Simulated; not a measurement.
# TlNiF4, PBE: a self-consistent calculation at fixed positions

Program: an electronic-structure code (development build), plane waves with its own PAW datasets. The cell is a known structure type with other elements put in, at an estimated volume. It was generated, and needn't be a real material.

## Input

Lengths are in Å, energies in eV and positions fractional. Keys for the starting density, mixing and convergence are left out.

```yaml
crystal:
  lattice:
    - [3.59030866, 0.0, 0.0]
    - [0.0, 3.59030866, 0.0]
    - [0.0, 0.0, 6.31019478]
  atoms:
    - { symbol: Tl, position: [0.5, 0.5, 0.5] }
    - { symbol: Ni, position: [0.0, 0.0, 0.0] }
    - { symbol: F, position: [0.5, 0.0, 0.0] }
    - { symbol: F, position: [0.0, 0.5, 0.0] }
    - { symbol: F, position: [0.0, 0.0, 0.2737] }
    - { symbol: F, position: [0.0, 0.0, 0.7263] }
kpoints:
  mp_grid: { grid: [5, 5, 3], shift: [0.0, 0.0, 0.0] }
magnetization:
  spin_polarized: false
scf:
  occupations: { method: fermi_dirac }
  lower_state_search: "off"
hamiltonian:
  pseudopotentials: { kind: paw }
  xc: pbe
basis:
  ecutwfc: 420
```

## Result

- Free energy: -20515.7310 eV per cell, -3419.2885 eV per atom (its zero depends on the PAW datasets)
- Energy extrapolated to zero smearing: -20515.7086 eV per cell
- Valence electrons: 59
- k-points at the start of the run: 12
- Spin: not polarised

Electrons near each atom are the smooth valence density's integral over a sphere (radii in Å: Tl 1.40, Ni 1.38, F 0.96). The spheres may overlap, only waves up to 11 Å⁻¹ are summed, and the values aren't ionic charges.

| Atom | Electrons |
|---|---|
| Tl 1 | 11.09 |
| Ni 2 | 20.04 |
| F 3 | 6.79 |
| F 4 | 6.79 |
| F 5 | 6.74 |
| F 6 | 6.74 |

Long-wave Fourier components of the smooth valence density, as its integral over the cell times exp(-iG·r), in electrons:

| h k l | d, Å | Re | Im |
|---|---|---|---|
| 0 0 1 | 6.310 | 17.0 | 0.00 |
| 0 1 0 | 3.590 | 18.0 | 0.00 |
| 1 0 0 | 3.590 | 18.0 | 0.00 |
| 0 0 2 | 3.155 | 21.4 | 0.00 |
| 0 1 1 | 3.121 | 19.1 | 0.00 |
| 0 1 -1 | 3.121 | 19.1 | 0.00 |
| 1 0 1 | 3.121 | 19.1 | 0.00 |
| 1 0 -1 | 3.121 | 19.1 | 0.00 |
| 1 1 0 | 2.539 | 17.9 | 0.00 |
| 1 -1 0 | 2.539 | 17.9 | 0.00 |
| 0 1 2 | 2.370 | -2.41 | 0.00 |
| 0 1 -2 | 2.370 | -2.41 | 0.00 |
| 1 0 2 | 2.370 | -2.41 | 0.00 |
| 1 0 -2 | 2.370 | -2.41 | 0.00 |

This state isn't known to be the ground state.
